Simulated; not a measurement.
# Cu2La2F2O2, a composed functional: a self-consistent calculation at fixed positions

Program: an electronic-structure code (development build), plane waves with its own PAW datasets. The cell is a known structure type with other elements put in, at an estimated volume. It was generated, and needn't be a real material.

## Input

Lengths are in Å, energies in eV and positions fractional. Keys for the starting density, mixing and convergence are left out.

```yaml
crystal:
  lattice:
    - [3.844051, 0.0, 0.0]
    - [0.0, 3.844051, 0.0]
    - [0.0, 0.0, 8.314983]
  atoms:
    - { symbol: Cu, position: [0.25, 0.75, 0.5] }
    - { symbol: Cu, position: [0.75, 0.25, 0.5] }
    - { symbol: La, position: [0.25, 0.25, 0.1398] }
    - { symbol: La, position: [0.75, 0.75, 0.8602] }
    - { symbol: F, position: [0.25, 0.25, 0.6698] }
    - { symbol: F, position: [0.75, 0.75, 0.3302] }
    - { symbol: O, position: [0.25, 0.75, 0.0] }
    - { symbol: O, position: [0.75, 0.25, 0.0] }
kpoints:
  mp_grid: { grid: [5, 5, 2], shift: [0.0, 0.0, 0.0] }
magnetization:
  spin_polarized: false
scf:
  occupations: { method: fermi_dirac }
  lower_state_search: "off"
hamiltonian:
  pseudopotentials: { kind: paw }
  xc:
    exchange: { pbe: { weight: 1.0, kappa: 0.886, mu: 0.2343 } }
    correlation: pbesol
basis:
  ecutwfc: 420
```

## Result

- Free energy: -28600.5965 eV per cell, -3575.0746 eV per atom (its zero depends on the PAW datasets)
- Energy extrapolated to zero smearing: -28600.5683 eV per cell
- Valence electrons: 86
- k-points at the start of the run: 12
- Spin: not polarised

Electrons near each atom are the smooth valence density's integral over a sphere (radii in Å: Cu 1.40, La 1.40, F 0.96, O 0.95). The spheres may overlap, only waves up to 11 Å⁻¹ are summed, and the values aren't ionic charges.

| Atom | Electrons |
|---|---|
| Cu 1 | 18.23 |
| Cu 2 | 18.23 |
| La 3 | 8.44 |
| La 4 | 8.44 |
| F 5 | 6.62 |
| F 6 | 6.62 |
| O 7 | 5.85 |
| O 8 | 5.85 |

Long-wave Fourier components of the smooth valence density, as its integral over the cell times exp(-iG·r), in electrons:

| h k l | d, Å | Re | Im |
|---|---|---|---|
| 0 0 1 | 8.315 | -19.5 | 0.00 |
| 0 0 2 | 4.157 | 34.5 | 0.00 |
| 0 1 1 | 3.489 | 2.42 | 0.00 |
| 0 1 -1 | 3.489 | -2.42 | 0.00 |
| 1 0 1 | 3.489 | 2.42 | 0.00 |
| 1 0 -1 | 3.489 | -2.42 | 0.00 |
| 0 1 2 | 2.822 | -16.1 | 0.00 |
| 0 1 -2 | 2.822 | 16.1 | 0.00 |
| 1 0 2 | 2.822 | -16.1 | 0.00 |
| 1 0 -2 | 2.822 | 16.1 | 0.00 |
| 0 0 3 | 2.772 | -15.1 | 0.00 |
| 1 1 0 | 2.718 | 19.1 | 0.00 |
| 1 -1 0 | 2.718 | -19.1 | 0.00 |
| 1 1 1 | 2.584 | -18.0 | 0.00 |

This state isn't known to be the ground state.
